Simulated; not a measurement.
# NGeCa3, a composed functional: a self-consistent calculation at fixed positions

Program: an electronic-structure code (development build), plane waves with its own PAW datasets. The cell is strained, with displaced atoms. It was generated, and needn't be a real material.

## Input

Lengths are in Å, energies in eV and positions fractional. Keys for the starting density, mixing and convergence are left out.

```yaml
crystal:
  lattice:
    - [4.804224, -0.092986, -0.087243]
    - [-0.092986, 4.758368, -0.027275]
    - [-0.087243, -0.027275, 4.771741]
  atoms:
    - { symbol: "N", position: [0.536399, 0.508626, 0.452704] }
    - { symbol: Ge, position: [0.024261, 0.979559, 0.019903] }
    - { symbol: Ca, position: [0.030995, 0.518114, 0.552192] }
    - { symbol: Ca, position: [0.479535, 0.99748, 0.430007] }
    - { symbol: Ca, position: [0.560487, 0.50033, 0.04325] }
kpoints:
  mp_grid: { grid: [4, 4, 4], shift: [0.5, 0.0, 0.5] }
magnetization:
  spin_polarized: false
scf:
  occupations: { method: fermi_dirac }
  lower_state_search: "off"
hamiltonian:
  pseudopotentials: { kind: paw }
  xc: { exchange: rpw86, correlation: pbe }
basis:
  ecutwfc: 420
```

## Result

- Free energy: -10224.9441 eV per cell, -2044.9888 eV per atom (its zero depends on the PAW datasets)
- Energy extrapolated to zero smearing: -10224.8785 eV per cell
- Valence electrons: 49
- k-points at the start of the run: 32
- Spin: not polarised

Electrons near each atom are the smooth valence density's integral over a sphere (radii in Å: N 1.02, Ge 1.40, Ca 1.40). The spheres may overlap, only waves up to 11 Å⁻¹ are summed, and the values aren't ionic charges.

| Atom | Electrons |
|---|---|
| N 1 | 4.87 |
| Ge 2 | 12.86 |
| Ca 3 | 8.55 |
| Ca 4 | 8.62 |
| Ca 5 | 8.90 |

Long-wave Fourier components of the smooth valence density, as its integral over the cell times exp(-iG·r), in electrons:

| h k l | d, Å | Re | Im |
|---|---|---|---|
| 1 0 0 | 4.799 | 0.20 | -0.39 |
| 0 0 1 | 4.769 | 0.81 | -5.68 |
| 0 1 0 | 4.755 | -0.25 | 2.79 |
| 1 0 -1 | 3.447 | 7.47 | -4.37 |
| 1 -1 0 | 3.446 | 7.43 | -6.13 |
| 0 1 -1 | 3.389 | 8.20 | 3.45 |
| 0 1 1 | 3.346 | 8.23 | -2.66 |
| 1 0 1 | 3.322 | 8.75 | 7.46 |
| 1 1 0 | 3.314 | 7.87 | -2.64 |
| 1 -1 -1 | 2.817 | 21.7 | -0.91 |
| 1 -1 1 | 2.771 | 18.7 | -6.59 |
| 1 1 -1 | 2.766 | 21.9 | 0.73 |
| 1 1 1 | 2.679 | 18.1 | -4.73 |
| 2 0 0 | 2.400 | 22.4 | -7.49 |

This state isn't known to be the ground state.
